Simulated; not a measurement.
# Li4Se2, r2SCAN: a self-consistent calculation at fixed positions

Program: an electronic-structure code (development build), plane waves with its own PAW datasets. The cell is strained, with displaced atoms. It was generated, and needn't be a real material.

## Input

Lengths are in Å, energies in eV and positions fractional. Keys for the starting density, mixing and convergence are left out.

```yaml
crystal:
  lattice:
    - [-5.833063, 2.969758, 2.888248]
    - [2.91881, 0.014487, 2.878318]
    - [2.886914, 2.864139, 0.046384]
  atoms:
    - { symbol: Li, position: [0.131509, 0.332353, 0.437087] }
    - { symbol: Li, position: [0.639291, 0.956548, 0.870403] }
    - { symbol: Li, position: [0.374455, 0.089858, 0.156137] }
    - { symbol: Li, position: [0.85053, 0.572376, 0.698999] }
    - { symbol: Se, position: [0.013726, 0.031837, 0.97578] }
    - { symbol: Se, position: [0.495234, 0.427792, 0.559768] }
kpoints:
  mp_grid: { grid: [3, 5, 5], shift: [0.0, 0.5, 0.0] }
magnetization:
  spin_polarized: false
scf:
  occupations: { method: fermi_dirac, width: 0.043 }
  lower_state_search: "off"
hamiltonian:
  pseudopotentials: { kind: paw }
  xc: r2scan
total_charge: -2
basis:
  ecutwfc: 500
```

## Result

- Free energy: -11767.2852 eV per cell, -1961.2142 eV per atom (its zero depends on the PAW datasets)
- Energy extrapolated to zero smearing: -11767.2793 eV per cell
- Valence electrons: 46
- k-points at the start of the run: 38
- Spin: not polarised

Electrons near each atom are the smooth valence density's integral over a sphere (radii in Å: Li 1.40, Se 1.40). The spheres may overlap, only waves up to 11 Å⁻¹ are summed, and the values aren't ionic charges.

| Atom | Electrons |
|---|---|
| Li 1 | 3.34 |
| Li 2 | 3.40 |
| Li 3 | 3.21 |
| Li 4 | 3.14 |
| Se 5 | 15.44 |
| Se 6 | 15.47 |

Long-wave Fourier components of the smooth valence density, as its integral over the cell times exp(-iG·r), in electrons:

| h k l | d, Å | Re | Im |
|---|---|---|---|
| 1 0 0 | 6.749 | -0.26 | -1.32 |
| 1 -1 -1 | 3.501 | -0.93 | -0.13 |
| 0 1 0 | 3.453 | 1.88 | -9.16 |
| 0 0 1 | 3.440 | 0.67 | 7.07 |
| 2 0 0 | 3.374 | 22.0 | -1.38 |
| 0 1 1 | 3.354 | 24.2 | 0.13 |
| 1 -1 0 | 3.330 | 21.1 | -3.65 |
| 1 0 -1 | 3.282 | 22.8 | 2.08 |
| 2 -1 -1 | 2.909 | 14.6 | -2.98 |
| 1 0 1 | 2.886 | 14.0 | -1.18 |
| 1 1 0 | 2.868 | 13.2 | 1.36 |
| 1 1 1 | 2.671 | -0.32 | -1.84 |
| 2 -1 0 | 2.669 | 1.88 | 3.45 |
| 2 0 -1 | 2.625 | 0.01 | -5.87 |

This state isn't known to be the ground state.
